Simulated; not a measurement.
# Ti2Ge2Tb2, PBE: a self-consistent calculation at fixed positions

Program: an electronic-structure code (development build), plane waves with its own PAW datasets. The cell is strained, with displaced atoms. It was generated, and needn't be a real material.

## Input

Lengths are in Å, energies in eV and positions fractional. Keys for the starting density, mixing and convergence are left out.

```yaml
crystal:
  lattice:
    - [4.113504, -0.035824, -0.038743]
    - [-0.035824, 4.091899, -0.019862]
    - [-0.073237, -0.037545, 7.476875]
  atoms:
    - { symbol: Ti, position: [0.706843, 0.271625, 0.005331], spin: 1.0 }
    - { symbol: Ti, position: [0.227757, 0.699866, 0.002518], spin: 1.0 }
    - { symbol: Ge, position: [0.276247, 0.275875, 0.243388] }
    - { symbol: Ge, position: [0.761934, 0.74033, 0.750826] }
    - { symbol: Tb, position: [0.271469, 0.276429, 0.63244], spin: 6.0 }
    - { symbol: Tb, position: [0.776854, 0.768338, 0.340448], spin: 6.0 }
kpoints:
  mp_grid: { grid: [5, 5, 3], shift: [0.0, 0.0, 0.5] }
magnetization:
  spin_polarized: true
scf:
  occupations: { method: methfessel_paxton, width: 0.0135 }
hamiltonian:
  pseudopotentials: { kind: paw }
  xc: pbe
basis:
  ecutwfc: 420
```

## Result

- Free energy: -33479.9844 eV per cell, -5579.9974 eV per atom (its zero depends on the PAW datasets)
- Energy extrapolated to zero smearing: -33479.9844 eV per cell
- Valence electrons: 90
- k-points at the start of the run: 38
- Spin: collinear
- Total spin moment of the cell: about 11.8 μB

Electrons near each atom are the smooth valence density's integral over a sphere (radii in Å: Ti 1.40, Ge 1.40, Tb 1.40). The spheres may overlap, only waves up to 11 Å⁻¹ are summed, and the values aren't ionic charges. The spin moments are the program's own, from other spheres that don't overlap.

| Atom | Electrons | Spin moment, μB |
|---|---|---|
| Ti 1 | 10.91 | -0.34 |
| Ti 2 | 10.94 | -0.32 |
| Ge 3 | 13.27 | -0.01 |
| Ge 4 | 13.12 | -0.01 |
| Tb 5 | 16.77 | 6.00 |
| Tb 6 | 16.82 | 6.02 |

Long-wave Fourier components of the smooth valence density, as its integral over the cell times exp(-iG·r), in electrons:

| h k l | d, Å | Re | Im |
|---|---|---|---|
| 0 0 1 | 7.476 | 1.65 | -2.30 |
| 1 0 0 | 4.112 | -1.73 | -0.19 |
| 0 1 0 | 4.091 | -7.33 | -0.13 |
| 0 0 2 | 3.738 | -11.7 | -2.82 |
| 1 0 -1 | 3.633 | -0.56 | 1.71 |
| 0 1 -1 | 3.604 | -2.30 | 2.68 |
| 1 0 1 | 3.574 | -1.76 | 0.64 |
| 0 1 1 | 3.574 | -4.06 | -0.73 |
| 1 -1 0 | 2.926 | 28.2 | -3.16 |
| 1 1 0 | 2.875 | -26.6 | 13.6 |
| 1 0 -2 | 2.793 | 20.2 | -7.21 |
| 0 1 -2 | 2.774 | 19.9 | -7.11 |
| 0 1 2 | 2.746 | -22.5 | -0.70 |
| 1 0 2 | 2.740 | -21.3 | -0.40 |

This state isn't known to be the ground state. An open f shell has many self-consistent states, and a run often ends in a higher one.
